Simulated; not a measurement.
# Bi2Pd4O7Li2, r2SCAN: a self-consistent calculation at fixed positions

Program: an electronic-structure code (development build), plane waves with its own PAW datasets. The cell is a crystal's, with a point defect. It was generated, and needn't be a real material.

## Input

Lengths are in Å, energies in eV and positions fractional. Keys for the starting density, mixing and convergence are left out.

```yaml
crystal:
  lattice:
    - [7.124562, 0.092907, -0.149605]
    - [0.092907, 6.908904, 0.013713]
    - [-0.094291, 0.008643, 4.473674]
  atoms:
    - { symbol: Bi, position: [0.24033, 0.281495, 0.558373] }
    - { symbol: Bi, position: [0.732893, 0.772188, 0.516146] }
    - { symbol: Pd, position: [0.024545, 0.999424, 0.037976] }
    - { symbol: Pd, position: [0.5015, 0.988202, 0.965529] }
    - { symbol: Pd, position: [0.473453, 0.501744, 0.95276] }
    - { symbol: Pd, position: [0.031572, 0.486106, 0.974401] }
    - { symbol: O, position: [0.225975, 0.998229, 0.241286] }
    - { symbol: O, position: [0.485051, 0.225052, 0.228462] }
    - { symbol: O, position: [0.277222, 0.509187, 0.246303] }
    - { symbol: O, position: [0.771467, 0.027206, 0.729281] }
    - { symbol: O, position: [0.03678, 0.751319, 0.793965] }
    - { symbol: O, position: [0.784383, 0.437157, 0.834225] }
    - { symbol: O, position: [0.497705, 0.712863, 0.804931] }
    - { symbol: Li, position: [0.736049, 0.250034, 0.487731] }
    - { symbol: Li, position: [0.240106, 0.76872, 0.514332] }
kpoints:
  mp_grid: { grid: [3, 3, 4], shift: [0.5, 0.5, 0.0] }
magnetization:
  spin_polarized: false
scf:
  occupations: { method: fermi_dirac, width: 0.0207 }
  lower_state_search: "off"
hamiltonian:
  pseudopotentials: { kind: paw }
  xc: r2scan
total_charge: 2
basis:
  ecutwfc: 500
```

## Result

- Free energy: -57164.1107 eV per cell, -3810.9407 eV per atom (its zero depends on the PAW datasets)
- Energy extrapolated to zero smearing: -57164.1040 eV per cell
- Valence electrons: 148
- k-points at the start of the run: 19
- Spin: not polarised

Electrons near each atom are the smooth valence density's integral over a sphere (radii in Å: Bi 1.40, Pd 1.40, O 0.95, Li 1.40). The spheres may overlap, only waves up to 11 Å⁻¹ are summed, and the values aren't ionic charges.

| Atom | Electrons |
|---|---|
| Bi 1 | 12.63 |
| Bi 2 | 12.68 |
| Pd 3 | 17.85 |
| Pd 4 | 17.16 |
| Pd 5 | 18.16 |
| Pd 6 | 17.46 |
| O 7 | 5.78 |
| O 8 | 5.55 |
| O 9 | 5.67 |
| O 10 | 5.64 |
| O 11 | 5.58 |
| O 12 | 5.55 |
| O 13 | 5.99 |
| Li 14 | 3.11 |
| Li 15 | 3.10 |

Long-wave Fourier components of the smooth valence density, as its integral over the cell times exp(-iG·r), in electrons:

| h k l | d, Å | Re | Im |
|---|---|---|---|
| 1 0 0 | 7.118 | -4.93 | -10.3 |
| 0 1 0 | 6.907 | -0.42 | 2.87 |
| 1 1 0 | 5.024 | -12.2 | 7.96 |
| 1 -1 0 | 4.892 | 14.9 | 6.27 |
| 0 0 1 | 4.471 | 37.5 | 15.4 |
| 1 0 -1 | 3.860 | 15.0 | -5.27 |
| 0 1 1 | 3.761 | -11.9 | -6.95 |
| 0 1 -1 | 3.745 | 6.39 | 8.48 |
| 1 0 1 | 3.716 | -14.6 | -6.84 |
| 2 0 0 | 3.559 | 22.8 | -6.27 |
| 0 2 0 | 3.454 | 33.5 | 8.01 |
| 1 1 -1 | 3.384 | 10.4 | 0.64 |
| 1 -1 -1 | 3.355 | -4.99 | 1.60 |
| 1 1 1 | 3.297 | 15.1 | -7.78 |

This state isn't known to be the ground state.
